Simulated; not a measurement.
# B5Os3Mg2, a composed functional: a self-consistent calculation at fixed positions

Program: an electronic-structure code (development build), plane waves with its own PAW datasets. The cell is disordered. It was generated, and needn't be a real material.

## Input

Lengths are in Å, energies in eV and positions fractional. Keys for the starting density, mixing and convergence are left out.

```yaml
crystal:
  lattice:
    - [4.937692, -0.453159, -0.704591]
    - [1.007992, 4.879849, 0.083107]
    - [-0.129121, 0.221683, 5.359787]
  atoms:
    - { symbol: B, position: [0.16967, 0.90422, 0.552605] }
    - { symbol: B, position: [0.430534, 0.61708, 0.468803] }
    - { symbol: B, position: [0.690479, 0.24138, 0.401065] }
    - { symbol: B, position: [0.728318, 0.424043, 0.714803] }
    - { symbol: B, position: [0.65597, 0.864823, 0.338965] }
    - { symbol: Os, position: [0.242877, 0.121226, 0.158137] }
    - { symbol: Os, position: [0.022475, 0.6504, 0.182899] }
    - { symbol: Os, position: [0.511023, 0.543349, 0.049105] }
    - { symbol: Mg, position: [0.180562, 0.341741, 0.674248] }
    - { symbol: Mg, position: [0.643984, 0.9508, 0.75845] }
kpoints:
  mp_grid: { grid: [4, 4, 4], shift: [0.5, 0.5, 0.0] }
magnetization:
  spin_polarized: false
scf:
  occupations: { method: fermi_dirac }
  lower_state_search: "off"
hamiltonian:
  pseudopotentials: { kind: paw }
  xc: { exchange: r2scan, correlation: pbesol }
basis:
  ecutwfc: 500
```

## Result

- Free energy: -38865.5203 eV per cell, -3886.5520 eV per atom (its zero depends on the PAW datasets)
- Energy extrapolated to zero smearing: -38865.4241 eV per cell
- Valence electrons: 83
- k-points at the start of the run: 32
- Spin: not polarised

Electrons near each atom are the smooth valence density's integral over a sphere (radii in Å: B 1.15, Os 1.40, Mg 1.40). The spheres may overlap, only waves up to 11 Å⁻¹ are summed, and the values aren't ionic charges.

| Atom | Electrons |
|---|---|
| B 1 | 2.53 |
| B 2 | 2.92 |
| B 3 | 2.63 |
| B 4 | 2.72 |
| B 5 | 2.82 |
| Os 6 | 14.72 |
| Os 7 | 14.85 |
| Os 8 | 14.95 |
| Mg 9 | 9.30 |
| Mg 10 | 9.14 |

Long-wave Fourier components of the smooth valence density, as its integral over the cell times exp(-iG·r), in electrons:

| h k l | d, Å | Re | Im |
|---|---|---|---|
| 0 0 1 | 5.276 | 13.6 | -11.4 |
| 0 1 0 | 4.941 | -7.33 | 1.60 |
| 1 0 0 | 4.902 | -4.46 | -11.5 |
| 1 0 -1 | 3.952 | 3.91 | 4.67 |
| 0 1 1 | 3.743 | 0.47 | 8.33 |
| 1 1 0 | 3.708 | -11.9 | 1.30 |
| 0 1 -1 | 3.484 | -12.8 | 0.01 |
| 1 0 1 | 3.314 | -13.7 | -8.99 |
| 1 -1 0 | 3.290 | 10.3 | 0.59 |
| 1 1 -1 | 3.152 | 5.62 | 1.37 |
| 1 -1 -1 | 3.025 | 28.2 | -5.20 |
| 1 1 1 | 2.928 | 0.95 | -7.32 |
| 0 0 2 | 2.638 | -11.7 | -21.0 |
| 1 -1 1 | 2.605 | -11.4 | -7.55 |

This state isn't known to be the ground state.
